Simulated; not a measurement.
# B2La5N6, a composed functional: a self-consistent calculation at fixed positions

Program: an electronic-structure code (development build), plane waves with its own PAW datasets. The cell matches entry 1510744 of the Crystallography Open Database, at 0.980 times its volume per atom.

## Input

Lengths are in Å, energies in eV and positions fractional. Keys for the starting density, mixing and convergence are left out.

```yaml
crystal:
  lattice:
    - [0.0, 3.660535, 0.0]
    - [6.255032, -1.830267, 0.0]
    - [2.49497, 0.0, -8.68097]
  atoms:
    - { symbol: B, position: [0.9446, 0.8892, 0.5852] }
    - { symbol: B, position: [0.0554, 0.1108, 0.4148] }
    - { symbol: La, position: [0.37571, 0.75142, 0.3762] }
    - { symbol: La, position: [0.62429, 0.24858, 0.6238] }
    - { symbol: La, position: [0.31041, 0.62082, 0.81454] }
    - { symbol: La, position: [0.68959, 0.37918, 0.18546] }
    - { symbol: "N", position: [0.0262, 0.0524, 0.26] }
    - { symbol: "N", position: [0.9738, 0.9476, 0.74] }
    - { symbol: "N", position: [0.3442, 0.6884, 0.0783] }
    - { symbol: "N", position: [0.6558, 0.3116, 0.9217] }
    - { symbol: La, position: [0.0, 0.0, 0.0] }
    - { symbol: "N", position: [0.1725, 0.345, 0.4135] }
    - { symbol: "N", position: [0.8275, 0.655, 0.5865] }
kpoints:
  mp_grid: { grid: [5, 3, 2], shift: [0.0, 0.0, 0.0] }
magnetization:
  spin_polarized: false
scf:
  occupations: { method: fermi_dirac }
  lower_state_search: "off"
hamiltonian:
  pseudopotentials: { kind: paw }
  xc: { exchange: r2scan, correlation: pbesol }
basis:
  ecutwfc: 500
```

## Result

- Free energy: -34025.0014 eV per cell, -2617.3078 eV per atom (its zero depends on the PAW datasets)
- Energy extrapolated to zero smearing: -34024.9858 eV per cell
- Valence electrons: 91
- k-points at the start of the run: 16
- Spin: not polarised

Electrons near each atom are the smooth valence density's integral over a sphere (radii in Å: B 1.15, La 1.40, N 1.02). The spheres may overlap, only waves up to 11 Å⁻¹ are summed, and the values aren't ionic charges.

| Atom | Electrons |
|---|---|
| B 1 | 3.92 |
| B 2 | 3.92 |
| La 3 | 8.28 |
| La 4 | 8.28 |
| La 5 | 8.26 |
| La 6 | 8.26 |
| N 7 | 5.05 |
| N 8 | 5.05 |
| N 9 | 4.80 |
| N 10 | 4.80 |
| La 11 | 8.29 |
| N 12 | 5.12 |
| N 13 | 5.12 |

Long-wave Fourier components of the smooth valence density, as the integral over the cell of the density times exp(-iG·r), in electrons:

| h k l | d, Å | Re | Im |
|---|---|---|---|
| 0 0 1 | 8.681 | -1.43 | 0.00 |
| 0 1 0 | 6.012 | 0.26 | 0.00 |
| 0 1 1 | 5.740 | -2.35 | 0.00 |
| 0 1 -1 | 4.405 | 3.82 | 0.00 |
| 0 0 2 | 4.340 | 0.22 | 0.00 |
| 0 1 2 | 4.097 | -1.31 | 0.00 |
| 1 -1 0 | 3.502 | 4.22 | 0.00 |
| 1 0 0 | 3.502 | 4.22 | 0.00 |
| 1 -1 -1 | 3.342 | -6.67 | 0.00 |
| 1 0 1 | 3.342 | -6.67 | 0.00 |
| 1 0 -1 | 3.160 | 3.12 | 0.00 |
| 1 -1 1 | 3.160 | 3.12 | 0.00 |
| 0 1 -2 | 3.132 | -0.49 | 0.00 |
| 0 2 1 | 3.119 | 10.6 | 0.00 |

This state isn't known to be the ground state.
